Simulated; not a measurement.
# Cl6K2Ti, a composed functional: a self-consistent calculation at fixed positions

Program: an electronic-structure code (development build), plane waves with its own PAW datasets. The cell matches entry 1534275 of the Crystallography Open Database, at 1.005 times its volume per atom.

## Input

Lengths are in Å, energies in eV and positions fractional. Keys for the starting density, mixing and convergence are left out.

```yaml
crystal:
  lattice:
    - [0.0, 4.903852, 4.903852]
    - [4.903852, 0.0, 4.903852]
    - [4.903852, 4.903852, 0.0]
  atoms:
    - { symbol: Cl, position: [0.76, 0.24, 0.24] }
    - { symbol: Cl, position: [0.24, 0.76, 0.24] }
    - { symbol: Cl, position: [0.24, 0.76, 0.76] }
    - { symbol: Cl, position: [0.76, 0.24, 0.76] }
    - { symbol: Cl, position: [0.24, 0.24, 0.76] }
    - { symbol: Cl, position: [0.76, 0.76, 0.24] }
    - { symbol: K, position: [0.25, 0.25, 0.25] }
    - { symbol: K, position: [0.75, 0.75, 0.75] }
    - { symbol: Ti, position: [0.0, 0.0, 0.0] }
kpoints:
  mp_grid: { grid: [3, 3, 3], shift: [0.0, 0.0, 0.0] }
magnetization:
  spin_polarized: false
scf:
  occupations: { method: fermi_dirac }
  lower_state_search: "off"
hamiltonian:
  pseudopotentials: { kind: paw }
  xc: { exchange: { b88: 0.43, rpbe: 0.57 }, correlation: pbesol }
basis:
  ecutwfc: 420
```

## Result

- Free energy: -12132.2206 eV per cell, -1348.0245 eV per atom (its zero depends on the PAW datasets)
- Energy extrapolated to zero smearing: -12132.2205 eV per cell
- Valence electrons: 72
- k-points at the start of the run: 4
- Spin: not polarised

Electrons near each atom are the smooth valence density's integral over a sphere (radii in Å: Cl 1.28, K 1.40, Ti 1.40). The spheres may overlap, only waves up to 11 Å⁻¹ are summed, and the values aren't ionic charges.

| Atom | Electrons |
|---|---|
| Cl 1 | 6.25 |
| Cl 2 | 6.25 |
| Cl 3 | 6.25 |
| Cl 4 | 6.25 |
| Cl 5 | 6.25 |
| Cl 6 | 6.25 |
| K 7 | 7.79 |
| K 8 | 7.79 |
| Ti 9 | 11.04 |

Long-wave Fourier components of the smooth valence density, as its integral over the cell times exp(-iG·r), in electrons:

| h k l | d, Å | Re | Im |
|---|---|---|---|
| 0 0 1 | 5.662 | 12.2 | 0.00 |
| 0 1 0 | 5.662 | 12.2 | 0.00 |
| 1 0 0 | 5.662 | 12.2 | 0.00 |
| 1 1 1 | 5.662 | 12.2 | 0.00 |
| 0 1 1 | 4.904 | 6.75 | 0.00 |
| 1 0 1 | 4.904 | 6.75 | 0.00 |
| 1 1 0 | 4.904 | 6.75 | 0.00 |
| 0 1 -1 | 3.467 | 10.9 | 0.00 |
| 1 0 -1 | 3.467 | 10.9 | 0.00 |
| 1 1 2 | 3.467 | 10.9 | 0.00 |
| 1 2 1 | 3.467 | 10.9 | 0.00 |
| 1 -1 0 | 3.467 | 10.9 | 0.00 |
| 2 1 1 | 3.467 | 10.9 | 0.00 |
| 0 1 2 | 2.957 | 6.59 | 0.00 |

This state isn't known to be the ground state.
